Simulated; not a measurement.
# Mg4Si2O8, r2SCAN: a self-consistent calculation at fixed positions

Program: an electronic-structure code (development build), plane waves with its own PAW datasets. The cell is a known structure type with other elements put in, then strained and with its atoms displaced. It was generated, and needn't be a real material.

## Input

Lengths are in Å, energies in eV and positions fractional. Keys for the starting density, mixing and convergence are left out.

```yaml
crystal:
  lattice:
    - [-0.003207, 4.102924, 4.092846]
    - [4.096114, -0.002554, 4.092193]
    - [4.095292, 4.101449, -0.001732]
  atoms:
    - { symbol: Mg, position: [0.002919, 0.999179, 0.001424] }
    - { symbol: Mg, position: [0.489805, 0.008081, 0.011048] }
    - { symbol: Mg, position: [0.997111, 0.003237, 0.495767] }
    - { symbol: Mg, position: [0.008389, 0.494423, 0.998147] }
    - { symbol: Si, position: [0.624411, 0.627592, 0.625193] }
    - { symbol: Si, position: [0.371295, 0.377172, 0.370853] }
    - { symbol: O, position: [0.742443, 0.75175, 0.253184] }
    - { symbol: O, position: [0.254102, 0.750019, 0.254303] }
    - { symbol: O, position: [0.747741, 0.756895, 0.757073] }
    - { symbol: O, position: [0.742668, 0.257311, 0.248831] }
    - { symbol: O, position: [0.738931, 0.255319, 0.753875] }
    - { symbol: O, position: [0.252512, 0.249444, 0.746191] }
    - { symbol: O, position: [0.242276, 0.747009, 0.759604] }
    - { symbol: O, position: [0.256181, 0.248009, 0.252393] }
kpoints:
  mp_grid: { grid: [4, 4, 4], shift: [0.5, 0.5, 0.5] }
magnetization:
  spin_polarized: false
scf:
  occupations: { method: fermi_dirac, width: 0.0751 }
  lower_state_search: "off"
hamiltonian:
  pseudopotentials: { kind: paw }
  xc: r2scan
basis:
  ecutwfc: 500
```

## Result

- Free energy: -13552.5018 eV per cell, -968.0358 eV per atom (its zero depends on the PAW datasets)
- Energy extrapolated to zero smearing: -13552.5018 eV per cell
- Valence electrons: 96
- k-points at the start of the run: 32
- Spin: not polarised

Electrons near each atom are the smooth valence density's integral over a sphere (radii in Å: Mg 1.40, Si 1.40, O 0.95). The spheres may overlap, only waves up to 11 Å⁻¹ are summed, and the values aren't ionic charges.

| Atom | Electrons |
|---|---|
| Mg 1 | 9.85 |
| Mg 2 | 10.04 |
| Mg 3 | 9.87 |
| Mg 4 | 9.92 |
| Si 5 | 4.91 |
| Si 6 | 5.29 |
| O 7 | 5.84 |
| O 8 | 5.86 |
| O 9 | 5.82 |
| O 10 | 5.85 |
| O 11 | 5.84 |
| O 12 | 5.85 |
| O 13 | 5.84 |
| O 14 | 5.89 |

Long-wave Fourier components of the smooth valence density, as the integral over the cell of the density times exp(-iG·r), in electrons:

| h k l | d, Å | Re | Im |
|---|---|---|---|
| 1 0 0 | 4.734 | 12.6 | -0.99 |
| 0 1 0 | 4.733 | 13.6 | -0.78 |
| 0 0 1 | 4.732 | 14.0 | -0.78 |
| 1 1 1 | 4.729 | -14.2 | 0.15 |
| 1 0 1 | 4.104 | -0.04 | 0.04 |
| 0 1 1 | 4.097 | -0.08 | -0.97 |
| 1 1 0 | 4.093 | -0.03 | 0.50 |
| 1 -1 0 | 2.901 | 1.40 | -0.76 |
| 0 1 -1 | 2.898 | 1.30 | 0.58 |
| 1 1 2 | 2.898 | -1.28 | 0.88 |
| 2 1 1 | 2.898 | -1.28 | -0.57 |
| 1 0 -1 | 2.897 | 1.37 | -1.63 |
| 1 2 1 | 2.895 | -1.29 | -0.24 |
| 1 -1 1 | 2.474 | -13.8 | -0.47 |

This state isn't known to be the ground state.
